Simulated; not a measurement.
# Li2P2H4O4, PBE: a self-consistent calculation at fixed positions

Program: an electronic-structure code (development build), plane waves with its own PAW datasets. The cell is strained, with displaced atoms. It was generated, and needn't be a real material.

## Input

Lengths are in Å, energies in eV and positions fractional. Keys for the starting density, mixing and convergence are left out.

```yaml
crystal:
  lattice:
    - [0.0142, 5.395484, -0.047428]
    - [4.777336, -2.685234, 0.149046]
    - [1.930299, 0.060975, -5.965156]
  atoms:
    - { symbol: Li, position: [0.251509, 0.001016, 0.993833] }
    - { symbol: Li, position: [0.746163, 0.996575, 0.003055] }
    - { symbol: P, position: [0.809237, 0.619615, 0.732579] }
    - { symbol: P, position: [0.193013, 0.377787, 0.2742] }
    - { symbol: H, position: [0.665913, 0.687695, 0.576361] }
    - { symbol: H, position: [0.96961, 0.311239, 0.429236] }
    - { symbol: H, position: [0.336506, 0.305043, 0.423738] }
    - { symbol: H, position: [0.026097, 0.696755, 0.574257] }
    - { symbol: O, position: [0.906638, 0.828653, 0.854739] }
    - { symbol: O, position: [0.096792, 0.170705, 0.14381] }
    - { symbol: O, position: [0.636414, 0.277164, 0.843322] }
    - { symbol: O, position: [0.360323, 0.713222, 0.159743] }
kpoints:
  mp_grid: { grid: [4, 4, 3], shift: [0.0, 0.0, 0.0] }
magnetization:
  spin_polarized: false
scf:
  occupations: { method: fermi_dirac }
  lower_state_search: "off"
hamiltonian:
  pseudopotentials: { kind: paw }
  xc: pbe
basis:
  ecutwfc: 420
```

## Result

- Free energy: -4259.6628 eV per cell, -354.9719 eV per atom (its zero depends on the PAW datasets)
- Energy extrapolated to zero smearing: -4259.6628 eV per cell
- Valence electrons: 44
- k-points at the start of the run: 26
- Spin: not polarised

Electrons near each atom are the smooth valence density's integral over a sphere (radii in Å: Li 1.40, P 1.39, H 0.66, O 0.95). The spheres may overlap, only waves up to 11 Å⁻¹ are summed, and the values aren't ionic charges.

| Atom | Electrons |
|---|---|
| Li 1 | 3.64 |
| Li 2 | 3.61 |
| P 3 | 8.12 |
| P 4 | 8.05 |
| H 5 | 0.83 |
| H 6 | 0.81 |
| H 7 | 0.84 |
| H 8 | 0.83 |
| O 9 | 6.02 |
| O 10 | 5.98 |
| O 11 | 5.82 |
| O 12 | 5.84 |

Long-wave Fourier components of the smooth valence density, as its integral over the cell times exp(-iG·r), in electrons:

| h k l | d, Å | Re | Im |
|---|---|---|---|
| 0 0 1 | 6.013 | 14.0 | 0.05 |
| 1 -1 0 | 4.652 | 6.07 | -0.10 |
| 1 0 0 | 4.651 | 4.83 | -0.16 |
| 0 1 0 | 4.591 | 2.05 | -0.05 |
| 0 1 1 | 4.279 | 4.21 | 0.22 |
| 1 0 1 | 3.999 | -15.9 | 0.12 |
| 1 -1 -1 | 3.930 | -14.6 | 0.09 |
| 1 -1 1 | 3.471 | 15.7 | -0.21 |
| 1 0 -1 | 3.425 | 15.4 | -0.09 |
| 0 1 -1 | 3.234 | 9.63 | -0.29 |
| 0 0 2 | 3.006 | -3.57 | 0.21 |
| 0 1 2 | 2.922 | 8.01 | -0.01 |
| 1 0 2 | 2.730 | -8.80 | 0.05 |
| 1 1 1 | 2.702 | -4.28 | 0.05 |

This state isn't known to be the ground state.
